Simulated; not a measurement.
# EuB6, r2SCAN: a self-consistent calculation at fixed positions

Program: an electronic-structure code (development build), plane waves with its own PAW datasets. The cell is disordered. It was generated, and needn't be a real material.

## Input

Lengths are in Å, energies in eV and positions fractional. Keys for the starting density, mixing and convergence are left out.

```yaml
crystal:
  lattice:
    - [4.340989, 0.609122, 0.188031]
    - [0.330417, 3.715957, 0.329417]
    - [-0.289844, -0.620184, 4.611463]
  atoms:
    - { symbol: Eu, position: [0.403502, 0.037684, 0.812743] }
    - { symbol: B, position: [0.942251, 0.601325, 0.906749] }
    - { symbol: B, position: [0.096409, 0.599699, 0.537968] }
    - { symbol: B, position: [0.647856, 0.314592, 0.324213] }
    - { symbol: B, position: [0.26924, 0.599628, 0.1784] }
    - { symbol: B, position: [0.111359, 0.131556, 0.313446] }
    - { symbol: B, position: [0.788308, 0.80298, 0.264771] }
kpoints:
  mp_grid: { grid: [4, 5, 4], shift: [0.0, 0.0, 0.5] }
magnetization:
  spin_polarized: false
scf:
  occupations: { method: fermi_dirac }
  lower_state_search: standard
hamiltonian:
  pseudopotentials: { kind: paw }
  xc: r2scan
basis:
  ecutwfc: 500
```

## Result

- Free energy: -9707.5473 eV per cell, -1386.7925 eV per atom (its zero depends on the PAW datasets)
- Energy extrapolated to zero smearing: -9707.4747 eV per cell
- Valence electrons: 35
- k-points at the start of the run: 40
- Spin: not polarised

Electrons near each atom are the smooth valence density's integral over a sphere (radii in Å: Eu 1.40, B 1.15). The spheres may overlap, only waves up to 11 Å⁻¹ are summed, and the values aren't ionic charges.

| Atom | Electrons |
|---|---|
| Eu 1 | 14.97 |
| B 2 | 2.83 |
| B 3 | 2.96 |
| B 4 | 2.72 |
| B 5 | 3.01 |
| B 6 | 2.72 |
| B 7 | 2.91 |

Long-wave Fourier components of the smooth valence density, as the integral over the cell of the density times exp(-iG·r), in electrons:

| h k l | d, Å | Re | Im |
|---|---|---|---|
| 0 0 1 | 4.654 | 3.70 | 5.75 |
| 1 0 0 | 4.270 | -6.04 | -7.28 |
| 0 1 0 | 3.642 | 7.70 | -0.79 |
| 1 0 -1 | 3.189 | -8.97 | 5.04 |
| 1 1 0 | 3.147 | -10.1 | -1.08 |
| 1 0 1 | 3.105 | 2.08 | -8.67 |
| 0 1 -1 | 2.930 | 1.69 | -7.50 |
| 0 1 1 | 2.810 | 4.30 | 7.61 |
| 1 1 -1 | 2.679 | -6.68 | 7.53 |
| 1 1 1 | 2.541 | -0.58 | -9.51 |
| 1 -1 0 | 2.504 | -5.76 | -6.45 |
| 0 0 2 | 2.327 | -6.22 | 6.00 |
| 1 -1 1 | 2.218 | 3.47 | -7.18 |
| 1 -1 -1 | 2.193 | -6.68 | 3.17 |

This state isn't known to be the ground state. Spin polarisation was switched off, and a magnetic state may lie much lower.
